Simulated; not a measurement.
# K4Ni2O4, r2SCAN: a self-consistent calculation at fixed positions

Program: an electronic-structure code (development build), plane waves with its own PAW datasets. The cell matches entry 1530497 of the Crystallography Open Database, at 1.030 times its volume per atom.

## Input

Lengths are in Å, energies in eV and positions fractional. Keys for the starting density, mixing and convergence are left out.

```yaml
crystal:
  lattice:
    - [0.0, 0.0, 12.96587264]
    - [3.9920474, 0.0, 0.0]
    - [0.0, 3.9920474, 0.0]
  atoms:
    - { symbol: K, position: [0.1574, 0.5, 0.5] }
    - { symbol: K, position: [0.6574, 0.0, 0.0] }
    - { symbol: K, position: [0.3426, 0.0, 0.0] }
    - { symbol: K, position: [0.8426, 0.5, 0.5] }
    - { symbol: Ni, position: [0.0, 0.0, 0.0], spin: 2.0 }
    - { symbol: Ni, position: [0.5, 0.5, 0.5], spin: -2.0 }
    - { symbol: O, position: [0.3686, 0.5, 0.5] }
    - { symbol: O, position: [0.8686, 0.0, 0.0] }
    - { symbol: O, position: [0.1314, 0.0, 0.0] }
    - { symbol: O, position: [0.6314, 0.5, 0.5] }
kpoints:
  mp_grid: { grid: [2, 5, 5], shift: [0.0, 0.0, 0.0] }
magnetization:
  spin_polarized: true
scf:
  occupations: { method: gaussian, width: 0.0397 }
hamiltonian:
  pseudopotentials: { kind: paw }
  xc: r2scan
basis:
  ecutwfc: 500
```

## Result

- Free energy: -20137.7004 eV per cell, -2013.7700 eV per atom (its zero depends on the PAW datasets)
- Energy extrapolated to zero smearing: -20137.7004 eV per cell
- Valence electrons: 96
- k-points at the start of the run: 12
- Spin: collinear
- Total spin moment of the cell: about 0.0 μB

Electrons near each atom are the smooth valence density's integral over a sphere (radii in Å: K 1.40, Ni 1.38, O 0.95). The spheres may overlap, only waves up to 11 Å⁻¹ are summed, and the values aren't ionic charges. The spin moments are the program's own, from other spheres that don't overlap.

| Atom | Electrons | Spin moment, μB |
|---|---|---|
| K 1 | 7.86 | 0.00 |
| K 2 | 7.86 | 0.00 |
| K 3 | 7.86 | 0.00 |
| K 4 | 7.86 | 0.00 |
| Ni 5 | 18.52 | 1.29 |
| Ni 6 | 18.52 | -1.29 |
| O 7 | 5.65 | -0.29 |
| O 8 | 5.65 | 0.29 |
| O 9 | 5.65 | 0.29 |
| O 10 | 5.65 | -0.29 |

Long-wave Fourier components of the smooth valence density, as its integral over the cell times exp(-iG·r), in electrons:

| h k l | d, Å | Re | Im |
|---|---|---|---|
| 2 0 0 | 6.483 | 19.5 | 0.00 |
| 1 0 1 | 3.815 | 30.3 | 0.00 |
| 1 0 -1 | 3.815 | 30.3 | 0.00 |
| 1 1 0 | 3.815 | 30.3 | 0.00 |
| 1 -1 0 | 3.815 | 30.3 | 0.00 |
| 4 0 0 | 3.241 | -5.91 | 0.00 |
| 3 0 1 | 2.933 | 32.1 | 0.00 |
| 3 0 -1 | 2.933 | 32.1 | 0.00 |
| 3 1 0 | 2.933 | 32.1 | 0.00 |
| 3 -1 0 | 2.933 | 32.1 | 0.00 |
| 0 1 1 | 2.823 | 62.4 | 0.00 |
| 0 1 -1 | 2.823 | 62.4 | 0.00 |
| 2 1 1 | 2.588 | 16.5 | 0.00 |
| 2 1 -1 | 2.588 | 16.5 | 0.00 |

This state isn't known to be the ground state.
